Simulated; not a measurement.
# Ca2Ge6, r2SCAN: a self-consistent calculation at fixed positions

Program: an electronic-structure code (development build), plane waves with its own PAW datasets. The cell is a known structure type with other elements put in, at an estimated volume. It was generated, and needn't be a real material.

## Input

Lengths are in Å, energies in eV and positions fractional. Keys for the starting density, mixing and convergence are left out.

```yaml
crystal:
  lattice:
    - [3.974534, 0.0, 0.0]
    - [1.987267, -10.187078, 0.0]
    - [0.0, 0.0, -3.853587]
  atoms:
    - { symbol: Ca, position: [0.4161, 0.1678, 0.75] }
    - { symbol: Ca, position: [0.5839, 0.8322, 0.25] }
    - { symbol: Ge, position: [0.0375, 0.925, 0.75] }
    - { symbol: Ge, position: [0.9625, 0.075, 0.25] }
    - { symbol: Ge, position: [0.8044, 0.3912, 0.75] }
    - { symbol: Ge, position: [0.1956, 0.6088, 0.25] }
    - { symbol: Ge, position: [0.697, 0.606, 0.75] }
    - { symbol: Ge, position: [0.303, 0.394, 0.25] }
kpoints:
  mp_grid: { grid: [5, 2, 5], shift: [0.0, 0.5, 0.5] }
magnetization:
  spin_polarized: false
scf:
  occupations: { method: fermi_dirac }
  lower_state_search: "off"
hamiltonian:
  pseudopotentials: { kind: paw }
  xc: r2scan
basis:
  ecutwfc: 500
```

## Result

- Free energy: -29461.4530 eV per cell, -3682.6816 eV per atom (its zero depends on the PAW datasets)
- Energy extrapolated to zero smearing: -29461.3944 eV per cell
- Valence electrons: 104
- k-points at the start of the run: 15
- Spin: not polarised

Electrons near each atom are the smooth valence density's integral over a sphere (radii in Å: Ca 1.40, Ge 1.40). The spheres may overlap, only waves up to 11 Å⁻¹ are summed, and the values aren't ionic charges.

| Atom | Electrons |
|---|---|
| Ca 1 | 8.57 |
| Ca 2 | 8.57 |
| Ge 3 | 13.15 |
| Ge 4 | 13.15 |
| Ge 5 | 13.14 |
| Ge 6 | 13.14 |
| Ge 7 | 13.15 |
| Ge 8 | 13.15 |

Long-wave Fourier components of the smooth valence density, as the integral over the cell of the density times exp(-iG·r), in electrons:

| h k l | d, Å | Re | Im |
|---|---|---|---|
| 0 1 0 | 10.187 | -8.77 | 0.00 |
| 0 2 0 | 5.093 | 16.7 | 0.00 |
| 1 0 0 | 3.901 | 9.86 | 0.00 |
| 1 1 0 | 3.901 | 9.87 | 0.00 |
| 0 1 1 | 3.604 | 1.75 | 0.00 |
| 0 1 -1 | 3.604 | -1.75 | 0.00 |
| 1 2 0 | 3.430 | 15.7 | 0.00 |
| 1 -1 0 | 3.430 | 15.7 | 0.00 |
| 0 3 0 | 3.396 | 9.09 | 0.00 |
| 0 2 1 | 3.073 | -6.35 | 0.00 |
| 0 2 -1 | 3.073 | 6.35 | 0.00 |
| 1 3 0 | 2.845 | 16.4 | 0.00 |
| 1 -2 0 | 2.845 | 16.4 | 0.00 |
| 1 0 1 | 2.741 | -25.1 | 0.00 |

This state isn't known to be the ground state.
